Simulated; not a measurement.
# In4Ba2Ir, LDA: a self-consistent calculation at fixed positions

Program: an electronic-structure code (development build), plane waves with its own PAW datasets. The system is an isolated atom, molecule or cluster in a periodic box.

## Input

Lengths are in Å, energies in eV and positions fractional. Keys for the starting density, mixing and convergence are left out.

```yaml
crystal:
  lattice:
    - [14.405632, 0.0, 0.0]
    - [0.0, 19.419113, 0.0]
    - [0.0, 0.0, 15.59762]
  atoms:
    - { symbol: In, position: [0.485943164, 0.49822509, 0.474661539] }
    - { symbol: Ba, position: [0.474051675, 0.610837482, 0.631341703] }
    - { symbol: Ba, position: [0.397349293, 0.410670094, 0.629097741] }
    - { symbol: In, position: [0.571090604, 0.705235359, 0.477800392] }
    - { symbol: In, position: [0.40213772, 0.294764641, 0.485947185] }
    - { symbol: In, position: [0.602650707, 0.471093245, 0.633016598] }
    - { symbol: Ir, position: [0.476658073, 0.393629363, 0.366983402], spin: 1 }
kpoints:
  mp_grid: { grid: [1, 1, 1], shift: [0.0, 0.0, 0.0] }
magnetization:
  spin_polarized: true
scf:
  occupations: { method: fermi_dirac }
hamiltonian:
  pseudopotentials: { kind: paw }
  xc: lda
basis:
  ecutwfc: 420
```

## Result

- Free energy: -45039.2469 eV per cell, -6434.1781 eV per atom (its zero depends on the PAW datasets)
- Energy extrapolated to zero smearing: -45039.0167 eV per cell
- Valence electrons: 89
- k-points at the start of the run: 1
- Spin: collinear
- Total spin moment of the cell: about 0.2 μB

Electrons near each atom are the smooth valence density's integral over a sphere (radii in Å: In 1.40, Ba 1.40, Ir 1.40). The spheres may overlap, only waves up to 11 Å⁻¹ are summed, and the values aren't ionic charges. The spin moments are the program's own, from other spheres that don't overlap.

| Atom | Electrons | Spin moment, μB |
|---|---|---|
| In 1 | 11.50 | 0.00 |
| Ba 2 | 7.38 | 0.00 |
| Ba 3 | 7.38 | 0.00 |
| In 4 | 11.29 | -0.02 |
| In 5 | 11.36 | -0.01 |
| In 6 | 11.41 | 0.01 |
| Ir 7 | 15.60 | 0.22 |

Long-wave Fourier components of the smooth valence density, as its integral over the cell times exp(-iG·r), in electrons:

| h k l | d, Å | Re | Im |
|---|---|---|---|
| 0 1 0 | 19.419 | -61.3 | -12.0 |
| 0 0 1 | 15.598 | -70.5 | 5.56 |
| 1 0 0 | 14.406 | -77.7 | -4.66 |
| 0 1 1 | 12.161 | 40.2 | 0.72 |
| 0 1 -1 | 12.161 | 52.5 | 15.3 |
| 1 1 0 | 11.570 | 39.9 | 10.9 |
| 1 -1 0 | 11.570 | 68.1 | -7.52 |
| 1 0 1 | 10.583 | 59.0 | 1.63 |
| 1 0 -1 | 10.583 | 64.3 | 6.52 |
| 0 2 0 | 9.710 | 12.4 | 19.7 |
| 1 1 1 | 9.292 | -18.2 | -1.28 |
| 1 1 -1 | 9.292 | -37.8 | -13.8 |
| 1 -1 1 | 9.292 | -57.8 | 6.38 |
| 1 -1 -1 | 9.292 | -50.5 | 2.03 |

This state isn't known to be the ground state.
